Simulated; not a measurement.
# PbO3Mn, r2SCANh: a self-consistent calculation at fixed positions

Program: an electronic-structure code (development build), plane waves with its own PAW datasets. The cell is a known structure type with other elements put in, at an estimated volume. It was generated, and needn't be a real material.

## Input

Lengths are in Å, energies in eV and positions fractional. Keys for the starting density, mixing and convergence are left out.

```yaml
crystal:
  lattice:
    - [2.897366, 2.90081, 0.0]
    - [2.897366, -2.90081, 0.0]
    - [0.0, 0.0, -4.067135]
  atoms:
    - { symbol: Pb, position: [0.0, 0.0, 0.0], spin: 0.0 }
    - { symbol: O, position: [0.482, 0.038, 0.5], spin: 0.0 }
    - { symbol: O, position: [0.962, 0.518, 0.5], spin: 0.0 }
    - { symbol: O, position: [0.48, 0.52, 0.0], spin: 0.0 }
    - { symbol: Mn, position: [0.469, 0.531, 0.5], spin: 4.5 }
kpoints:
  mp_grid: { grid: [3, 3, 3], shift: [0, 0, 0] }
magnetization:
  spin_polarized: true
scf:
  occupations: { method: fermi_dirac }
hamiltonian:
  pseudopotentials: { kind: paw }
  xc: r2scanh
basis:
  ecutwfc: 500
```

## Result

The hybrid ran on the mesh above. Its free energy and density were then corrected to a 5×5×5 mesh, by adding the change that an r2SCAN run showed between the two meshes.

- Free energy: -17527.1713 eV per cell, -3505.4343 eV per atom (its zero depends on the PAW datasets)
- Valence electrons: 47
- k-points at the start of the run: 8
- Spin: collinear
- Total spin moment of the cell: about 3.0 μB

Electrons near each atom are the smooth valence density's integral over a sphere (radii in Å: Pb 1.40, O 0.95, Mn 1.40). The spheres may overlap, only waves up to 11 Å⁻¹ are summed, and the values aren't ionic charges. The spin moments are the program's own, from other spheres that don't overlap.

| Atom | Electrons | Spin moment, μB |
|---|---|---|
| Pb 1 | 11.65 | -0.04 |
| O 2 | 5.59 | -0.22 |
| O 3 | 5.59 | -0.22 |
| O 4 | 5.60 | -0.18 |
| Mn 5 | 14.52 | 3.29 |

Long-wave Fourier components of the smooth valence density, as its integral over the cell times exp(-iG·r), in electrons:

| h k l | d, Å | Re | Im |
|---|---|---|---|
| 0 1 0 | 4.100 | -7.30 | 2.27 |
| 1 0 0 | 4.100 | -7.30 | -2.27 |
| 0 0 1 | 4.067 | -7.43 | 0.00 |
| 1 -1 0 | 2.901 | 12.3 | 1.83 |
| 1 1 0 | 2.897 | 12.7 | 0.00 |
| 0 1 1 | 2.887 | 12.6 | -0.82 |
| 0 1 -1 | 2.887 | 12.6 | -0.82 |
| 1 0 1 | 2.887 | 12.6 | 0.82 |
| 1 0 -1 | 2.887 | 12.6 | 0.82 |
| 1 -1 1 | 2.362 | 8.09 | 0.18 |
| 1 -1 -1 | 2.362 | 8.09 | 0.18 |
| 1 1 1 | 2.360 | 7.95 | 0.00 |
| 1 1 -1 | 2.360 | 7.95 | 0.00 |
| 0 2 0 | 2.050 | 20.3 | -5.80 |

This state isn't known to be the ground state.
